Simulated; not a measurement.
# S6P2Bi2, a composed functional: a self-consistent calculation at fixed positions

Program: an electronic-structure code (development build), plane waves with its own PAW datasets. The cell is a known structure type with other elements put in, then strained and with its atoms displaced. It was generated, and needn't be a real material.

## Input

Lengths are in Å, energies in eV and positions fractional. Keys for the starting density, mixing and convergence are left out.

```yaml
crystal:
  lattice:
    - [-0.009791, 6.925103, -0.001139]
    - [4.020134, -3.468932, 4.500663]
    - [4.021162, 3.457663, -4.510179]
  atoms:
    - { symbol: S, position: [0.466575, 0.333696, 0.315444] }
    - { symbol: S, position: [0.48907, 0.679517, 0.692742] }
    - { symbol: P, position: [0.274912, 0.35569, 0.68231] }
    - { symbol: P, position: [0.636589, 0.625627, 0.314552] }
    - { symbol: Bi, position: [0.048957, 0.76601, 0.743483] }
    - { symbol: Bi, position: [0.003304, 0.260661, 0.269841] }
    - { symbol: S, position: [0.433736, 0.165076, 0.794791] }
    - { symbol: S, position: [0.916389, 0.238648, 0.825807] }
    - { symbol: S, position: [0.559247, 0.813027, 0.263033] }
    - { symbol: S, position: [0.03799, 0.770829, 0.200816] }
kpoints:
  mp_grid: { grid: [4, 3, 3], shift: [0.0, 0.5, 0.5] }
magnetization:
  spin_polarized: false
scf:
  occupations: { method: fermi_dirac }
  lower_state_search: "off"
hamiltonian:
  pseudopotentials: { kind: paw }
  xc: { exchange: r2scan, correlation: pbesol }
basis:
  ecutwfc: 500
```

## Result

- Free energy: -31822.3936 eV per cell, -3182.2394 eV per atom (its zero depends on the PAW datasets)
- Energy extrapolated to zero smearing: -31822.2992 eV per cell
- Valence electrons: 76
- k-points at the start of the run: 19
- Spin: not polarised

Electrons near each atom are the smooth valence density's integral over a sphere (radii in Å: S 1.32, P 1.39, Bi 1.40). The spheres may overlap, only waves up to 11 Å⁻¹ are summed, and the values aren't ionic charges.

| Atom | Electrons |
|---|---|
| S 1 | 5.94 |
| S 2 | 5.60 |
| P 3 | 5.27 |
| P 4 | 6.18 |
| Bi 5 | 12.52 |
| Bi 6 | 12.50 |
| S 7 | 5.09 |
| S 8 | 5.42 |
| S 9 | 5.69 |
| S 10 | 5.20 |

Long-wave Fourier components of the smooth valence density, as its integral over the cell times exp(-iG·r), in electrons:

| h k l | d, Å | Re | Im |
|---|---|---|---|
| 0 0 1 | 6.006 | -3.98 | -0.33 |
| 0 1 0 | 5.992 | -3.70 | 0.16 |
| 1 -1 1 | 5.492 | 9.83 | -8.33 |
| 1 0 0 | 5.490 | 11.1 | -4.90 |
| 1 -1 0 | 5.255 | 5.07 | 2.12 |
| 1 0 1 | 5.240 | 13.5 | 1.49 |
| 0 1 -1 | 4.505 | 13.0 | -3.34 |
| 0 1 1 | 4.021 | -5.19 | 1.64 |
| 2 -1 1 | 3.462 | 14.1 | -1.26 |
| 1 0 -1 | 3.422 | -2.53 | 0.55 |
| 1 -1 2 | 3.419 | -2.78 | -0.84 |
| 1 -2 1 | 3.418 | 5.07 | -0.63 |
| 1 1 0 | 3.413 | 1.89 | -1.15 |
| 1 -1 -1 | 3.249 | -14.8 | 1.66 |

This state isn't known to be the ground state.
